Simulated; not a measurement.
# Na4Ni2O8, PBE: a self-consistent calculation at fixed positions

Program: an electronic-structure code (development build), plane waves with its own PAW datasets. The cell is a known structure type with other elements put in, then strained and with its atoms displaced. It was generated, and needn't be a real material.

## Input

Lengths are in Å, energies in eV and positions fractional. Keys for the starting density, mixing and convergence are left out.

```yaml
crystal:
  lattice:
    - [-4.83759, 0.101228, -0.026918]
    - [0.102986, -5.330447, -0.06887]
    - [2.449685, 0.027068, 5.938858]
  atoms:
    - { symbol: Na, position: [0.368766, 0.012546, 0.724152] }
    - { symbol: Na, position: [0.857813, 0.489991, 0.724896] }
    - { symbol: Na, position: [0.633405, 0.986078, 0.271661] }
    - { symbol: Na, position: [0.140187, 0.512216, 0.27307] }
    - { symbol: Ni, position: [0.001205, 0.997907, 0.00278] }
    - { symbol: Ni, position: [0.496658, 0.497482, 0.000802] }
    - { symbol: O, position: [0.741012, 0.754635, 0.984856] }
    - { symbol: O, position: [0.762007, 0.24902, 0.023374] }
    - { symbol: O, position: [0.267388, 0.249378, 0.01911] }
    - { symbol: O, position: [0.237005, 0.748039, 0.977778] }
    - { symbol: O, position: [0.176097, 0.957349, 0.356556] }
    - { symbol: O, position: [0.676903, 0.548701, 0.35292] }
    - { symbol: O, position: [0.813497, 0.037284, 0.641255] }
    - { symbol: O, position: [0.325957, 0.457772, 0.646388] }
kpoints:
  mp_grid: { grid: [4, 4, 3], shift: [0.5, 0.0, 0.5] }
magnetization:
  spin_polarized: false
scf:
  occupations: { method: fermi_dirac }
  lower_state_search: "off"
hamiltonian:
  pseudopotentials: { kind: paw }
  xc: pbe
basis:
  ecutwfc: 420
```

## Result

- Free energy: -22151.9498 eV per cell, -1582.2821 eV per atom (its zero depends on the PAW datasets)
- Energy extrapolated to zero smearing: -22151.5972 eV per cell
- Valence electrons: 120
- k-points at the start of the run: 24
- Spin: not polarised

Electrons near each atom are the smooth valence density's integral over a sphere (radii in Å: Na 1.40, Ni 1.38, O 0.95). The spheres may overlap, only waves up to 11 Å⁻¹ are summed, and the values aren't ionic charges.

| Atom | Electrons |
|---|---|
| Na 1 | 8.51 |
| Na 2 | 8.50 |
| Na 3 | 8.54 |
| Na 4 | 8.52 |
| Ni 5 | 19.04 |
| Ni 6 | 19.09 |
| O 7 | 5.67 |
| O 8 | 5.62 |
| O 9 | 5.68 |
| O 10 | 5.63 |
| O 11 | 5.37 |
| O 12 | 5.37 |
| O 13 | 5.36 |
| O 14 | 5.37 |

Long-wave Fourier components of the smooth valence density, as its integral over the cell times exp(-iG·r), in electrons:

| h k l | d, Å | Re | Im |
|---|---|---|---|
| 0 0 1 | 5.924 | 36.1 | -0.66 |
| 0 1 0 | 5.326 | 0.23 | 0.53 |
| 1 0 -1 | 4.494 | 0.28 | 0.11 |
| 1 0 0 | 4.458 | -1.03 | -0.09 |
| 0 1 -1 | 4.013 | -4.07 | 0.02 |
| 0 1 1 | 3.909 | 3.84 | -0.48 |
| 1 -1 0 | 3.501 | 18.3 | -0.22 |
| 1 -1 -1 | 3.482 | 17.7 | 0.36 |
| 1 1 -1 | 3.389 | 18.5 | 1.40 |
| 1 1 0 | 3.342 | 17.3 | 1.35 |
| 1 0 -2 | 3.076 | -0.27 | -0.67 |
| 1 0 1 | 3.041 | -0.01 | -0.97 |
| 0 0 2 | 2.962 | 13.9 | -1.40 |
| 1 -1 1 | 2.695 | 31.6 | -0.66 |

This state isn't known to be the ground state.
